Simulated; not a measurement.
# Nb3Br6Sr2S2, a composed functional: a self-consistent calculation at fixed positions

Program: an electronic-structure code (development build), plane waves with its own PAW datasets. The cell is a stack of two films. It was generated, and needn't be a real material.

## Input

Lengths are in Å, energies in eV and positions fractional. Keys for the starting density, mixing and convergence are left out.

```yaml
crystal:
  lattice:
    - [5.426408, -0.106464, -0.115655]
    - [-0.082318, 3.986277, -0.083956]
    - [-0.369575, -0.346975, 16.989283]
  atoms:
    - { symbol: Nb, position: [0.736279, 0.948144, 0.191867] }
    - { symbol: Nb, position: [0.718443, 0.456471, 0.411586] }
    - { symbol: Nb, position: [0.702502, 0.969959, 0.63667] }
    - { symbol: Br, position: [0.992846, 0.958064, 0.047998] }
    - { symbol: Br, position: [0.002719, 0.489418, 0.257559] }
    - { symbol: Br, position: [0.962671, 0.002927, 0.485527] }
    - { symbol: Br, position: [0.460293, 0.475183, 0.108726] }
    - { symbol: Br, position: [0.436704, 0.975774, 0.336827] }
    - { symbol: Br, position: [0.460054, 0.45427, 0.55641] }
    - { symbol: Sr, position: [0.307147, 0.375682, 0.754588] }
    - { symbol: Sr, position: [0.787352, 0.872757, 0.910164] }
    - { symbol: S, position: [0.806773, 0.917343, 0.763208] }
    - { symbol: S, position: [0.304875, 0.400324, 0.910977] }
kpoints:
  mp_grid: { grid: [4, 5, 1], shift: [0.0, 0.0, 0.0] }
magnetization:
  spin_polarized: false
scf:
  occupations: { method: cold, width: 0.0111 }
  lower_state_search: "off"
hamiltonian:
  pseudopotentials: { kind: paw }
  xc: { exchange: { b88: 0.34, rpw86: 0.66 }, correlation: vwn5 }
basis:
  ecutwfc: 420
```

## Result

- Free energy: -40090.5559 eV per cell, -3083.8889 eV per atom (its zero depends on the PAW datasets)
- Energy extrapolated to zero smearing: -40090.5558 eV per cell
- Valence electrons: 113
- k-points at the start of the run: 11
- Spin: not polarised

Electrons near each atom are the smooth valence density's integral over a sphere (radii in Å: Nb 1.40, Br 1.40, Sr 1.40, S 1.32). The spheres may overlap, only waves up to 11 Å⁻¹ are summed, and the values aren't ionic charges.

| Atom | Electrons |
|---|---|
| Nb 1 | 11.01 |
| Nb 2 | 11.12 |
| Nb 3 | 11.32 |
| Br 4 | 6.20 |
| Br 5 | 6.17 |
| Br 6 | 6.19 |
| Br 7 | 6.08 |
| Br 8 | 6.15 |
| Br 9 | 6.18 |
| Sr 10 | 8.09 |
| Sr 11 | 8.18 |
| S 12 | 5.62 |
| S 13 | 5.32 |

Long-wave Fourier components of the smooth valence density, as its integral over the cell times exp(-iG·r), in electrons:

| h k l | d, Å | Re | Im |
|---|---|---|---|
| 0 0 1 | 16.966 | -5.77 | -2.34 |
| 0 0 2 | 8.483 | -4.86 | -1.20 |
| 0 0 3 | 5.655 | -3.44 | -0.73 |
| 1 0 0 | 5.419 | -6.23 | 26.8 |
| 1 0 -1 | 5.230 | 0.15 | -5.62 |
| 1 0 1 | 5.097 | 12.6 | -11.5 |
| 1 0 -2 | 4.662 | -1.66 | -3.95 |
| 1 0 2 | 4.478 | 6.69 | 4.01 |
| 0 0 4 | 4.242 | -5.62 | 11.6 |
| 1 0 -3 | 4.002 | 1.14 | -2.81 |
| 0 1 0 | 3.981 | 8.53 | 1.28 |
| 0 1 -1 | 3.913 | 1.81 | 1.96 |
| 0 1 1 | 3.840 | 5.65 | 8.14 |
| 1 0 3 | 3.829 | -6.10 | -0.89 |

This state isn't known to be the ground state.
